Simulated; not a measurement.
# Er2Rh2, a composed functional: a self-consistent calculation at fixed positions

Program: an electronic-structure code (development build), plane waves with its own PAW datasets. The cell is strained, with displaced atoms. It was generated, and needn't be a real material.

## Input

Lengths are in Å, energies in eV and positions fractional. Keys for the starting density, mixing and convergence are left out.

```yaml
crystal:
  lattice:
    - [6.675221, -0.00658, 0.001406]
    - [-0.00329, 3.330324, -0.003619]
    - [0.000703, -0.003619, 3.344913]
  atoms:
    - { symbol: Er, position: [9.3e-05, 0.003631, 0.013141] }
    - { symbol: Er, position: [0.497791, 0.968749, 0.990371] }
    - { symbol: Rh, position: [0.233843, 0.473139, 0.539056] }
    - { symbol: Rh, position: [0.738908, 0.488761, 0.471901] }
kpoints:
  mp_grid: { grid: [3, 5, 5], shift: [0.5, 0.0, 0.5] }
magnetization:
  spin_polarized: false
scf:
  occupations: { method: fermi_dirac }
  lower_state_search: "off"
hamiltonian:
  pseudopotentials: { kind: paw }
  xc:
    exchange: { pbe: { weight: 1.0, kappa: 0.841, mu: 0.2668 } }
    correlation: { pbe: { weight: 1.0, beta: 0.0749 } }
basis:
  ecutwfc: 420
```

## Result

- Free energy: -37157.4226 eV per cell, -9289.3556 eV per atom (its zero depends on the PAW datasets)
- Energy extrapolated to zero smearing: -37156.8751 eV per cell
- Valence electrons: 78
- k-points at the start of the run: 38
- Spin: not polarised

Electrons near each atom are the smooth valence density's integral over a sphere (radii in Å: Er 1.40, Rh 1.40). The spheres may overlap, only waves up to 11 Å⁻¹ are summed, and the values aren't ionic charges.

| Atom | Electrons |
|---|---|
| Er 1 | 20.25 |
| Er 2 | 20.22 |
| Rh 3 | 16.31 |
| Rh 4 | 16.29 |

Long-wave Fourier components of the smooth valence density, as the integral over the cell of the density times exp(-iG·r), in electrons:

| h k l | d, Å | Re | Im |
|---|---|---|---|
| 1 0 0 | 6.675 | 0.49 | -0.24 |
| 0 0 1 | 3.345 | 8.11 | 0.45 |
| 2 0 0 | 3.338 | 8.04 | -3.59 |
| 0 1 0 | 3.330 | 7.59 | -0.12 |
| 1 0 1 | 2.991 | 4.18 | -2.07 |
| 1 0 -1 | 2.990 | -4.86 | 1.28 |
| 1 -1 0 | 2.982 | 0.96 | 2.93 |
| 1 1 0 | 2.978 | -1.05 | -3.65 |
| 2 0 1 | 2.363 | 40.5 | 2.32 |
| 0 1 -1 | 2.363 | 40.1 | 4.86 |
| 2 0 -1 | 2.362 | 40.1 | 3.93 |
| 2 -1 0 | 2.360 | 40.7 | -0.90 |
| 0 1 1 | 2.357 | 40.2 | 3.21 |
| 2 1 0 | 2.355 | 39.8 | 7.18 |

This state isn't known to be the ground state. Spin polarisation was switched off, and a magnetic state may lie much lower.
